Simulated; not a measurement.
# K2OsCl6, PBE: a self-consistent calculation at fixed positions

Program: an electronic-structure code (development build), plane waves with its own PAW datasets. The cell is a known structure type with other elements put in, then strained and with its atoms displaced. It was generated, and needn't be a real material.

## Input

Lengths are in Å, energies in eV and positions fractional. Keys for the starting density, mixing and convergence are left out.

```yaml
crystal:
  lattice:
    - [-0.183476, 4.891256, 4.953183]
    - [4.85851, -0.16359, 4.933298]
    - [4.739846, 4.752706, -0.044926]
  atoms:
    - { symbol: K, position: [0.234016, 0.238205, 0.253979] }
    - { symbol: K, position: [0.760107, 0.72401, 0.76234] }
    - { symbol: Os, position: [0.029215, 0.989285, 0.986432] }
    - { symbol: Cl, position: [0.774341, 0.205942, 0.269668] }
    - { symbol: Cl, position: [0.21146, 0.764865, 0.216868] }
    - { symbol: Cl, position: [0.249435, 0.760301, 0.763805] }
    - { symbol: Cl, position: [0.74684, 0.204152, 0.818986] }
    - { symbol: Cl, position: [0.272525, 0.217843, 0.760355] }
    - { symbol: Cl, position: [0.762574, 0.749312, 0.247976] }
kpoints:
  mp_grid: { grid: [3, 3, 3], shift: [0.5, 0.5, 0.5] }
magnetization:
  spin_polarized: false
scf:
  occupations: { method: fermi_dirac }
  lower_state_search: "off"
hamiltonian:
  pseudopotentials: { kind: paw }
  xc: pbe
basis:
  ecutwfc: 420
```

## Result

- Free energy: -20946.0324 eV per cell, -2327.3369 eV per atom (its zero depends on the PAW datasets)
- Energy extrapolated to zero smearing: -20945.8812 eV per cell
- Valence electrons: 76
- k-points at the start of the run: 14
- Spin: not polarised

Electrons near each atom are the smooth valence density's integral over a sphere (radii in Å: K 1.40, Os 1.40, Cl 1.28). The spheres may overlap, only waves up to 11 Å⁻¹ are summed, and the values aren't ionic charges.

| Atom | Electrons |
|---|---|
| K 1 | 7.79 |
| K 2 | 7.79 |
| Os 3 | 15.29 |
| Cl 4 | 6.23 |
| Cl 5 | 6.55 |
| Cl 6 | 6.35 |
| Cl 7 | 6.31 |
| Cl 8 | 6.25 |
| Cl 9 | 6.20 |

Long-wave Fourier components of the smooth valence density, as the integral over the cell of the density times exp(-iG·r), in electrons:

| h k l | d, Å | Re | Im |
|---|---|---|---|
| 1 0 0 | 5.812 | 16.2 | -2.12 |
| 0 1 0 | 5.781 | 18.0 | 1.32 |
| 0 0 1 | 5.595 | 17.4 | 0.63 |
| 1 1 1 | 5.527 | 16.1 | -0.20 |
| 1 1 0 | 4.965 | 9.38 | -0.50 |
| 1 0 1 | 4.897 | 10.5 | -4.40 |
| 0 1 1 | 4.884 | 9.43 | 1.64 |
| 1 -1 0 | 3.570 | 13.3 | -4.32 |
| 1 0 -1 | 3.505 | 12.3 | 0.45 |
| 0 1 -1 | 3.497 | 14.0 | 0.83 |
| 2 1 1 | 3.477 | 13.4 | -3.00 |
| 1 2 1 | 3.459 | 12.9 | 3.56 |
| 1 1 2 | 3.356 | 14.1 | 1.89 |
| 1 -1 -1 | 3.011 | 5.16 | -2.73 |

This state isn't known to be the ground state.
